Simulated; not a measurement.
# Ge2N2Br2, HSE06: a self-consistent calculation at fixed positions

Program: an electronic-structure code (development build), plane waves with its own PAW datasets. The cell is a known structure type with other elements put in, at an estimated volume, with no exact symmetry. It was generated, and needn't be a real material.

## Input

Lengths are in Å, energies in eV and positions fractional. Keys for the starting density, mixing and convergence are left out.

```yaml
crystal:
  lattice:
    - [4.17310306, 0.25197011, -0.01380076]
    - [0.21921896, 3.51831466, 0.06041873]
    - [-0.02917446, 0.14680305, 8.7897022]
  atoms:
    - { symbol: Ge, position: [0.027984, 0.421895, 0.114785] }
    - { symbol: Ge, position: [0.466828, 0.061677, 0.9164] }
    - { symbol: "N", position: [0.023177, 0.02624, 0.940551] }
    - { symbol: "N", position: [0.479769, 0.497757, 0.015552] }
    - { symbol: Br, position: [0.086257, 0.064564, 0.328521] }
    - { symbol: Br, position: [0.496545, 0.495054, 0.688509] }
kpoints:
  mp_grid: { grid: [3, 3, 1], shift: [0, 0, 0] }
magnetization:
  spin_polarized: false
scf:
  occupations: { method: methfessel_paxton, width: 0.0819 }
hamiltonian:
  pseudopotentials: { kind: paw }
  xc: hse06
basis:
  ecutwfc: 420
```

## Result

The hybrid ran on the mesh above. Its free energy and density were then corrected to a 4×5×2 mesh, by adding the change that a PBE run showed between the two meshes.

- Free energy: -14925.9541 eV per cell, -2487.6590 eV per atom (its zero depends on the PAW datasets)
- Valence electrons: 52
- k-points at the start of the run: 5
- Spin: not polarised

Electrons near each atom are the smooth valence density's integral over a sphere (radii in Å: Ge 1.40, N 1.02, Br 1.40). The spheres may overlap, only waves up to 11 Å⁻¹ are summed, and the values aren't ionic charges.

| Atom | Electrons |
|---|---|
| Ge 1 | 12.92 |
| Ge 2 | 13.51 |
| N 3 | 4.76 |
| N 4 | 4.87 |
| Br 5 | 6.14 |
| Br 6 | 6.09 |

Long-wave Fourier components of the smooth valence density, as its integral over the cell times exp(-iG·r), in electrons:

| h k l | d, Å | Re | Im |
|---|---|---|---|
| 0 0 1 | 8.786 | 25.1 | -0.38 |
| 0 0 2 | 4.393 | 8.41 | 1.18 |
| 1 0 0 | 4.149 | -0.49 | -7.67 |
| 1 0 -1 | 3.766 | 0.28 | 13.4 |
| 1 0 1 | 3.738 | -3.05 | -20.1 |
| 0 1 0 | 3.497 | -0.02 | -11.1 |
| 0 1 1 | 3.288 | -1.17 | -0.42 |
| 0 1 -1 | 3.211 | 2.94 | -13.0 |
| 1 0 -2 | 3.031 | -5.04 | 9.32 |
| 1 0 2 | 3.002 | -2.11 | -11.6 |
| 0 0 3 | 2.929 | 4.67 | 2.79 |
| 1 1 0 | 2.852 | -7.34 | -3.72 |
| 0 1 2 | 2.783 | 2.64 | 19.5 |
| 1 1 1 | 2.729 | -13.7 | 2.59 |

This state isn't known to be the ground state.
